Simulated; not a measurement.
# Ga2Pt6Y6, PBE: a self-consistent calculation at fixed positions

Program: an electronic-structure code (development build), plane waves with its own PAW datasets. The cell is a known structure type with other elements put in, then strained and with its atoms displaced. It was generated, and needn't be a real material.

## Input

Lengths are in Å, energies in eV and positions fractional. Keys for the starting density, mixing and convergence are left out.

```yaml
crystal:
  lattice:
    - [4.185349, 0.005762, 0.003292]
    - [2.085567, -5.111967, 0.006721]
    - [-0.01045, 0.013062, -13.240635]
  atoms:
    - { symbol: Ga, position: [0.987558, 0.01096, 0.002279] }
    - { symbol: Ga, position: [0.999904, 0.010545, 0.498813] }
    - { symbol: Pt, position: [0.681149, 0.640966, 0.743521] }
    - { symbol: Pt, position: [0.319083, 0.398716, 0.251532] }
    - { symbol: "Y", position: [0.976637, 0.010887, 0.752136] }
    - { symbol: "Y", position: [0.994753, 0.016529, 0.253138] }
    - { symbol: Pt, position: [0.6077, 0.836913, 0.909741] }
    - { symbol: Pt, position: [0.45957, 0.137998, 0.402385] }
    - { symbol: Pt, position: [0.443043, 0.149175, 0.091185] }
    - { symbol: Pt, position: [0.58958, 0.859039, 0.580015] }
    - { symbol: "Y", position: [0.266489, 0.411089, 0.898618] }
    - { symbol: "Y", position: [0.742696, 0.567269, 0.399381] }
    - { symbol: "Y", position: [0.713762, 0.559456, 0.108074] }
    - { symbol: "Y", position: [0.308187, 0.41928, 0.609111] }
kpoints:
  mp_grid: { grid: [5, 4, 2], shift: [0.0, 0.5, 0.5] }
magnetization:
  spin_polarized: false
scf:
  occupations: { method: fermi_dirac }
  lower_state_search: "off"
hamiltonian:
  pseudopotentials: { kind: paw }
  xc: pbe
basis:
  ecutwfc: 420
```

## Result

- Free energy: -105808.9838 eV per cell, -7557.7846 eV per atom (its zero depends on the PAW datasets)
- Energy extrapolated to zero smearing: -105808.8094 eV per cell
- Valence electrons: 200
- k-points at the start of the run: 20
- Spin: not polarised

Electrons near each atom are the smooth valence density's integral over a sphere (radii in Å: Ga 1.40, Pt 1.40, Y 1.40). The spheres may overlap, only waves up to 11 Å⁻¹ are summed, and the values aren't ionic charges.

| Atom | Electrons |
|---|---|
| Ga 1 | 12.41 |
| Ga 2 | 12.47 |
| Pt 3 | 17.34 |
| Pt 4 | 17.36 |
| Y 5 | 8.96 |
| Y 6 | 8.99 |
| Pt 7 | 17.28 |
| Pt 8 | 17.36 |
| Pt 9 | 17.30 |
| Pt 10 | 17.34 |
| Y 11 | 8.93 |
| Y 12 | 8.97 |
| Y 13 | 8.95 |
| Y 14 | 8.93 |

Long-wave Fourier components of the smooth valence density, as its integral over the cell times exp(-iG·r), in electrons:

| h k l | d, Å | Re | Im |
|---|---|---|---|
| 0 0 1 | 13.241 | -1.11 | -1.93 |
| 0 0 2 | 6.620 | 9.99 | 0.50 |
| 0 1 0 | 5.115 | 23.9 | -1.28 |
| 0 1 -1 | 4.774 | 35.0 | -2.57 |
| 0 1 1 | 4.768 | -38.4 | -0.14 |
| 0 0 3 | 4.413 | 1.27 | -0.19 |
| 0 1 -2 | 4.051 | 34.8 | -1.97 |
| 0 1 2 | 4.044 | 33.1 | 1.07 |
| 1 0 0 | 3.877 | -28.6 | 9.79 |
| 1 1 0 | 3.870 | -28.5 | 6.46 |
| 1 0 -1 | 3.722 | 22.2 | -2.77 |
| 1 0 1 | 3.720 | -18.8 | 1.28 |
| 1 1 -1 | 3.717 | -20.5 | 4.55 |
| 1 1 1 | 3.712 | 20.3 | -3.59 |

This state isn't known to be the ground state.
